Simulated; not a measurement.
# CdIn2Te4, PBE: a self-consistent calculation at fixed positions

Program: an electronic-structure code (development build), plane waves with its own PAW datasets. The cell matches entry 1537379 of the Crystallography Open Database, at 1.032 times its volume per atom.

## Input

Lengths are in Å, energies in eV and positions fractional. Keys for the starting density, mixing and convergence are left out.

```yaml
crystal:
  lattice:
    - [0.0, 6.271595, 0.0]
    - [6.271595, 0.0, 0.0]
    - [3.135798, 3.135798, -6.267047]
  atoms:
    - { symbol: Cd, position: [0.0, 0.0, 0.0] }
    - { symbol: In, position: [0.5, 0.5, 0.0] }
    - { symbol: In, position: [0.75, 0.25, 0.5] }
    - { symbol: Te, position: [0.37, 0.39, 0.74] }
    - { symbol: Te, position: [0.61, 0.11, 0.26] }
    - { symbol: Te, position: [0.89, 0.87, 0.74] }
    - { symbol: Te, position: [0.13, 0.63, 0.26] }
kpoints:
  mp_grid: { grid: [3, 3, 3], shift: [0.0, 0.0, 0.5] }
magnetization:
  spin_polarized: false
scf:
  occupations: { method: fermi_dirac }
  lower_state_search: "off"
hamiltonian:
  pseudopotentials: { kind: paw }
  xc: pbe
basis:
  ecutwfc: 420
```

## Result

- Free energy: -47372.2719 eV per cell, -6767.4674 eV per atom (its zero depends on the PAW datasets)
- Energy extrapolated to zero smearing: -47372.2718 eV per cell
- Valence electrons: 110
- k-points at the start of the run: 6
- Spin: not polarised

Electrons near each atom are the smooth valence density's integral over a sphere (radii in Å: Cd 1.40, In 1.40, Te 1.40). The spheres may overlap, only waves up to 11 Å⁻¹ are summed, and the values aren't ionic charges.

| Atom | Electrons |
|---|---|
| Cd 1 | 18.82 |
| In 2 | 11.52 |
| In 3 | 11.52 |
| Te 4 | 14.18 |
| Te 5 | 14.18 |
| Te 6 | 14.18 |
| Te 7 | 14.18 |

Long-wave Fourier components of the smooth valence density, as its integral over the cell times exp(-iG·r), in electrons:

| h k l | d, Å | Re | Im |
|---|---|---|---|
| 0 0 1 | 6.267 | 14.4 | 0.00 |
| 0 1 1 | 5.609 | 6.78 | 8.23 |
| 1 0 1 | 5.609 | 6.78 | -8.23 |
| 0 1 0 | 5.609 | 6.78 | -8.23 |
| 1 0 0 | 5.609 | 6.78 | 8.23 |
| 1 1 1 | 4.435 | 16.0 | 0.00 |
| 1 -1 0 | 4.435 | 16.0 | 0.00 |
| 1 1 2 | 3.620 | 32.4 | -43.3 |
| 1 -1 1 | 3.620 | 32.4 | 43.3 |
| 1 -1 -1 | 3.620 | 32.4 | -43.3 |
| 1 1 0 | 3.620 | 32.4 | 43.3 |
| 0 1 2 | 3.477 | 6.27 | -9.99 |
| 1 0 2 | 3.477 | 6.27 | 9.99 |
| 0 1 -1 | 3.477 | 6.27 | 9.99 |

This state isn't known to be the ground state.
